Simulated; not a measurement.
# Zn6C6O18, r2SCAN: a self-consistent calculation at fixed positions

Program: an electronic-structure code (development build), plane waves with its own PAW datasets. The cell is a slab in vacuum. It was generated, and needn't be a real material.

## Input

Lengths are in Å, energies in eV and positions fractional. Keys for the starting density, mixing and convergence are left out.

```yaml
crystal:
  lattice:
    - [4.664585, 0.0, 0.0]
    - [2.595479, 5.442541, 0.0]
    - [0.0, 0.0, 22.886723]
  atoms:
    - { symbol: Zn, position: [0.934824, 0.970168, 0.02752] }
    - { symbol: Zn, position: [0.576659, 0.730438, 0.202336] }
    - { symbol: Zn, position: [0.168473, 0.504968, 0.372359] }
    - { symbol: Zn, position: [0.257269, 0.35893, 0.114597] }
    - { symbol: Zn, position: [0.849678, 0.150944, 0.28466] }
    - { symbol: Zn, position: [0.488606, 0.86637, 0.460023] }
    - { symbol: C, position: [0.903499, 0.051296, 0.15243] }
    - { symbol: C, position: [0.522726, 0.809057, 0.328142] }
    - { symbol: C, position: [0.139577, 0.565001, 0.50378] }
    - { symbol: C, position: [0.600512, 0.657318, 0.063461] }
    - { symbol: C, position: [0.22753, 0.421776, 0.242434] }
    - { symbol: C, position: [0.838722, 0.173274, 0.417] }
    - { symbol: O, position: [0.192315, 0.057247, 0.154545] }
    - { symbol: O, position: [0.778052, 0.8128, 0.331671] }
    - { symbol: O, position: [0.413318, 0.574637, 0.50761] }
    - { symbol: O, position: [0.19717, 0.22397, 0.027451] }
    - { symbol: O, position: [0.837019, 0.972531, 0.205049] }
    - { symbol: O, position: [0.415924, 0.733874, 0.37693] }
    - { symbol: O, position: [0.722802, 0.12289, 0.109204] }
    - { symbol: O, position: [0.359672, 0.863551, 0.283563] }
    - { symbol: O, position: [0.975242, 0.635721, 0.454406] }
    - { symbol: O, position: [0.303433, 0.644427, 0.071981] }
    - { symbol: O, position: [0.929584, 0.431603, 0.243406] }
    - { symbol: O, position: [0.55472, 0.204158, 0.417952] }
    - { symbol: O, position: [0.69699, 0.718802, 0.023418] }
    - { symbol: O, position: [0.331051, 0.483793, 0.193513] }
    - { symbol: O, position: [0.921941, 0.271251, 0.368805] }
    - { symbol: O, position: [0.766326, 0.620488, 0.116541] }
    - { symbol: O, position: [0.410575, 0.353897, 0.288548] }
    - { symbol: O, position: [0.996213, 0.146526, 0.465389] }
kpoints:
  mp_grid: { grid: [4, 4, 1], shift: [0.5, 0.0, 0.0] }
magnetization:
  spin_polarized: false
scf:
  occupations: { method: fermi_dirac }
  lower_state_search: "off"
hamiltonian:
  pseudopotentials: { kind: paw }
  xc: r2scan
basis:
  ecutwfc: 500
```

## Result

- Free energy: -31685.6763 eV per cell, -1056.1892 eV per atom (its zero depends on the PAW datasets)
- Energy extrapolated to zero smearing: -31685.4985 eV per cell
- Valence electrons: 204
- k-points at the start of the run: 8
- Spin: not polarised

Electrons near each atom are the smooth valence density's integral over a sphere (radii in Å: Zn 1.40, C 1.06, O 0.95). The spheres may overlap, only waves up to 11 Å⁻¹ are summed, and the values aren't ionic charges.

| Atom | Electrons |
|---|---|
| Zn 1 | 10.77 |
| Zn 2 | 11.15 |
| Zn 3 | 11.15 |
| Zn 4 | 11.42 |
| Zn 5 | 11.42 |
| Zn 6 | 10.95 |
| C 7 | 5.47 |
| C 8 | 6.23 |
| C 9 | 4.70 |
| C 10 | 5.69 |
| C 11 | 5.38 |
| C 12 | 5.66 |
| O 13 | 5.85 |
| O 14 | 6.10 |
| O 15 | 5.80 |
| O 16 | 5.34 |
| O 17 | 5.85 |
| O 18 | 5.88 |
| O 19 | 6.04 |
| O 20 | 6.07 |
| O 21 | 5.88 |
| O 22 | 5.78 |
| O 23 | 5.90 |
| O 24 | 5.99 |
| O 25 | 6.13 |
| O 26 | 5.92 |
| O 27 | 5.86 |
| O 28 | 5.83 |
| O 29 | 5.99 |
| O 30 | 5.89 |

Long-wave Fourier components of the smooth valence density, as its integral over the cell times exp(-iG·r), in electrons:

| h k l | d, Å | Re | Im |
|---|---|---|---|
| 0 0 1 | 22.887 | -4.38 | -124 |
| 0 0 2 | 11.443 | 7.68 | -1.17 |
| 0 0 3 | 7.629 | -4.00 | -38.9 |
| 0 0 4 | 5.722 | 8.09 | -1.86 |
| 0 1 0 | 5.442 | -3.15 | 7.40 |
| 0 1 1 | 5.295 | 6.34 | 0.34 |
| 0 1 -1 | 5.295 | 9.04 | -5.97 |
| 0 1 2 | 4.915 | 3.89 | 11.3 |
| 0 1 -2 | 4.915 | 2.95 | 9.11 |
| 0 0 5 | 4.577 | -3.21 | -22.5 |
| 0 1 3 | 4.431 | 7.09 | -2.48 |
| 0 1 -3 | 4.431 | 5.70 | -4.27 |
| 1 1 0 | 4.360 | 0.14 | 0.24 |
| 1 1 1 | 4.283 | -2.28 | 3.78 |

This state isn't known to be the ground state.
